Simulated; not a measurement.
# Si2Zr2O8, a composed functional: a self-consistent calculation at fixed positions

Program: an electronic-structure code (development build), plane waves with its own PAW datasets. The cell matches entry 9002561 of the Crystallography Open Database, at 0.989 times its volume per atom.

## Input

Lengths are in Å, energies in eV and positions fractional. Keys for the starting density, mixing and convergence are left out.

```yaml
crystal:
  lattice:
    - [-3.30056382, 3.30056382, 2.97805344]
    - [3.30056382, -3.30056382, 2.97805344]
    - [3.30056382, 3.30056382, -2.97805344]
  atoms:
    - { symbol: Si, position: [0.375, 0.625, 0.75] }
    - { symbol: Si, position: [0.625, 0.375, 0.25] }
    - { symbol: Zr, position: [0.875, 0.125, 0.75] }
    - { symbol: Zr, position: [0.125, 0.875, 0.25] }
    - { symbol: O, position: [0.2629, 0.1965, 0.0664] }
    - { symbol: O, position: [0.1965, 0.6301, 0.9336] }
    - { symbol: O, position: [0.6301, 0.1965, 0.4336] }
    - { symbol: O, position: [0.1965, 0.2629, 0.5664] }
    - { symbol: O, position: [0.7371, 0.8035, 0.9336] }
    - { symbol: O, position: [0.8035, 0.7371, 0.4336] }
    - { symbol: O, position: [0.3699, 0.8035, 0.5664] }
    - { symbol: O, position: [0.8035, 0.3699, 0.0664] }
kpoints:
  mp_grid: { grid: [4, 4, 4], shift: [0.5, 0.5, 0.5] }
magnetization:
  spin_polarized: false
scf:
  occupations: { method: fermi_dirac }
  lower_state_search: "off"
hamiltonian:
  pseudopotentials: { kind: paw }
  xc:
    exchange: { pbe: { weight: 1.0, kappa: 0.917, mu: 0.2056 } }
    correlation: pbe
basis:
  ecutwfc: 420
```

## Result

- Free energy: -14172.7259 eV per cell, -1181.0605 eV per atom (its zero depends on the PAW datasets)
- Energy extrapolated to zero smearing: -14172.7259 eV per cell
- Valence electrons: 80
- k-points at the start of the run: 11
- Spin: not polarised

Electrons near each atom are the smooth valence density's integral over a sphere (radii in Å: Si 1.40, Zr 1.40, O 0.95). The spheres may overlap, only waves up to 11 Å⁻¹ are summed, and the values aren't ionic charges.

| Atom | Electrons |
|---|---|
| Si 1 | 7.60 |
| Si 2 | 7.60 |
| Zr 3 | 10.18 |
| Zr 4 | 10.18 |
| O 5 | 5.90 |
| O 6 | 5.90 |
| O 7 | 5.90 |
| O 8 | 5.90 |
| O 9 | 5.90 |
| O 10 | 5.90 |
| O 11 | 5.90 |
| O 12 | 5.90 |

Long-wave Fourier components of the smooth valence density, as its integral over the cell times exp(-iG·r), in electrons:

| h k l | d, Å | Re | Im |
|---|---|---|---|
| 0 1 0 | 4.422 | 7.54 | 0.00 |
| 0 1 -1 | 4.422 | -7.54 | 0.00 |
| 1 0 0 | 4.422 | 7.54 | 0.00 |
| 1 0 -1 | 4.422 | 7.54 | 0.00 |
| 1 -1 1 | 3.301 | -21.4 | 0.00 |
| 1 -1 -1 | 3.301 | 21.4 | 0.00 |
| 0 1 1 | 2.645 | -3.84 | 0.00 |
| 0 1 -2 | 2.645 | 3.84 | 0.00 |
| 1 0 1 | 2.645 | 3.84 | 0.00 |
| 1 0 -2 | 2.645 | 3.84 | 0.00 |
| 1 -2 0 | 2.645 | 3.84 | 0.00 |
| 1 -2 1 | 2.645 | 3.84 | 0.00 |
| 2 -1 0 | 2.645 | 3.84 | 0.00 |
| 2 -1 -1 | 2.645 | -3.84 | 0.00 |

This state isn't known to be the ground state.
